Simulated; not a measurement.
# Ru4Er4Si4, r2SCAN: a self-consistent calculation at fixed positions

Program: an electronic-structure code (development build), plane waves with its own PAW datasets. The cell is a known structure type with other elements put in, at an estimated volume. It was generated, and needn't be a real material.

## Input

Lengths are in Å, energies in eV and positions fractional. Keys for the starting density, mixing and convergence are left out.

```yaml
crystal:
  lattice:
    - [6.7056, 0.0, 0.0]
    - [0.0, 4.143452, 0.0]
    - [0.0, 0.0, 7.417585]
  atoms:
    - { symbol: Ru, position: [0.34306, 0.25, 0.436] }
    - { symbol: Ru, position: [0.15694, 0.75, 0.936] }
    - { symbol: Ru, position: [0.84306, 0.25, 0.064] }
    - { symbol: Ru, position: [0.65694, 0.75, 0.564] }
    - { symbol: Er, position: [0.99364, 0.25, 0.68644] }
    - { symbol: Er, position: [0.50636, 0.75, 0.18644] }
    - { symbol: Er, position: [0.49364, 0.25, 0.81356] }
    - { symbol: Er, position: [0.00636, 0.75, 0.31356] }
    - { symbol: Si, position: [0.2053, 0.25, 0.1129] }
    - { symbol: Si, position: [0.2947, 0.75, 0.6129] }
    - { symbol: Si, position: [0.7053, 0.25, 0.3871] }
    - { symbol: Si, position: [0.7947, 0.75, 0.8871] }
kpoints:
  mp_grid: { grid: [3, 4, 3], shift: [0.5, 0.0, 0.5] }
magnetization:
  spin_polarized: false
scf:
  occupations: { method: fermi_dirac, width: 0.0145 }
  lower_state_search: standard
hamiltonian:
  pseudopotentials: { kind: paw }
  xc: r2scan
basis:
  ecutwfc: 500
```

## Result

- Free energy: -74513.5535 eV per cell, -6209.4628 eV per atom (its zero depends on the PAW datasets)
- Energy extrapolated to zero smearing: -74513.5190 eV per cell
- Valence electrons: 168
- k-points at the start of the run: 19 (the crystal's symmetry wasn't imposed)
- Spin: not polarised

Electrons near each atom are the smooth valence density's integral over a sphere (radii in Å: Ru 1.40, Er 1.40, Si 1.40). The spheres may overlap, only waves up to 11 Å⁻¹ are summed, and the values aren't ionic charges.

| Atom | Electrons |
|---|---|
| Ru 1 | 15.36 |
| Ru 2 | 15.36 |
| Ru 3 | 15.36 |
| Ru 4 | 15.36 |
| Er 5 | 20.12 |
| Er 6 | 20.12 |
| Er 7 | 20.12 |
| Er 8 | 20.12 |
| Si 9 | 3.74 |
| Si 10 | 3.74 |
| Si 11 | 3.74 |
| Si 12 | 3.74 |

Long-wave Fourier components of the smooth valence density, as its integral over the cell times exp(-iG·r), in electrons:

| h k l | d, Å | Re | Im |
|---|---|---|---|
| 1 0 1 | 4.974 | 0.35 | 0.00 |
| 1 0 -1 | 4.974 | 0.35 | 0.00 |
| 0 0 2 | 3.709 | -13.0 | 0.00 |
| 0 1 1 | 3.617 | 37.6 | 0.00 |
| 0 1 -1 | 3.617 | -37.6 | 0.00 |
| 2 0 0 | 3.353 | 40.2 | 0.00 |
| 1 0 2 | 3.245 | 21.6 | 0.00 |
| 1 0 -2 | 3.245 | -21.6 | 0.00 |
| 1 1 1 | 3.184 | 26.8 | 0.01 |
| 1 1 -1 | 3.184 | 26.8 | -0.01 |
| 1 -1 1 | 3.184 | -26.8 | 0.01 |
| 1 -1 -1 | 3.184 | -26.8 | -0.01 |
| 2 0 1 | 3.055 | 8.18 | 0.00 |
| 2 0 -1 | 3.055 | -8.18 | 0.00 |

This state isn't known to be the ground state.
